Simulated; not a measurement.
# Sm2Se6Yb2, PBE: a self-consistent calculation at fixed positions

Program: an electronic-structure code (development build), plane waves with its own PAW datasets. The cell matches entry 1532904 of the Crystallography Open Database, at 1.039 times its volume per atom.

## Input

Lengths are in Å, energies in eV and positions fractional. Keys for the starting density, mixing and convergence are left out.

```yaml
crystal:
  lattice:
    - [4.028571, 0.0, 0.0]
    - [2.014285, -6.602886, 0.0]
    - [0.0, 0.0, -9.985347]
  atoms:
    - { symbol: Sm, position: [0.7494, 0.5012, 0.75] }
    - { symbol: Sm, position: [0.2506, 0.4988, 0.25] }
    - { symbol: Se, position: [0.35482, 0.29036, 0.93481] }
    - { symbol: Se, position: [0.64518, 0.70964, 0.43481] }
    - { symbol: Se, position: [0.64518, 0.70964, 0.06519] }
    - { symbol: Se, position: [0.35482, 0.29036, 0.56519] }
    - { symbol: Se, position: [0.09061, 0.81878, 0.75] }
    - { symbol: Se, position: [0.90939, 0.18122, 0.25] }
    - { symbol: Yb, position: [0.0, 0.0, 0.0] }
    - { symbol: Yb, position: [0.0, 0.0, 0.5] }
kpoints:
  mp_grid: { grid: [5, 3, 2], shift: [0.0, 0.5, 0.0] }
magnetization:
  spin_polarized: false
scf:
  occupations: { method: fermi_dirac }
  lower_state_search: "off"
hamiltonian:
  pseudopotentials: { kind: paw }
  xc: pbe
total_charge: -2
basis:
  ecutwfc: 420
```

## Result

- Free energy: -76881.2009 eV per cell, -7688.1201 eV per atom (its zero depends on the PAW datasets)
- Energy extrapolated to zero smearing: -76880.2619 eV per cell
- Valence electrons: 178
- k-points at the start of the run: 16
- Spin: not polarised

Electrons near each atom are the smooth valence density's integral over a sphere (radii in Å: Sm 1.40, Se 1.40, Yb 1.40). The spheres may overlap, only waves up to 11 Å⁻¹ are summed, and the values aren't ionic charges.

| Atom | Electrons |
|---|---|
| Sm 1 | 13.70 |
| Sm 2 | 13.70 |
| Se 3 | 15.15 |
| Se 4 | 15.15 |
| Se 5 | 15.15 |
| Se 6 | 15.15 |
| Se 7 | 15.23 |
| Se 8 | 15.23 |
| Yb 9 | 22.14 |
| Yb 10 | 22.14 |

Long-wave Fourier components of the smooth valence density, as its integral over the cell times exp(-iG·r), in electrons:

| h k l | d, Å | Re | Im |
|---|---|---|---|
| 0 1 0 | 6.603 | 13.8 | 0.00 |
| 0 1 1 | 5.508 | -4.11 | 0.00 |
| 0 1 -1 | 5.508 | 4.11 | 0.00 |
| 0 0 2 | 4.993 | 26.2 | 0.00 |
| 0 1 2 | 3.982 | 40.0 | 0.00 |
| 0 1 -2 | 3.982 | 40.0 | 0.00 |
| 1 0 0 | 3.853 | 27.5 | 0.00 |
| 1 1 0 | 3.853 | 27.5 | 0.00 |
| 1 0 1 | 3.595 | 8.32 | 0.00 |
| 1 0 -1 | 3.595 | -8.32 | 0.00 |
| 1 1 1 | 3.595 | -8.32 | 0.00 |
| 1 1 -1 | 3.595 | 8.32 | 0.00 |
| 0 2 0 | 3.301 | -2.12 | 0.00 |
| 0 2 1 | 3.135 | -25.5 | 0.00 |

This state isn't known to be the ground state.
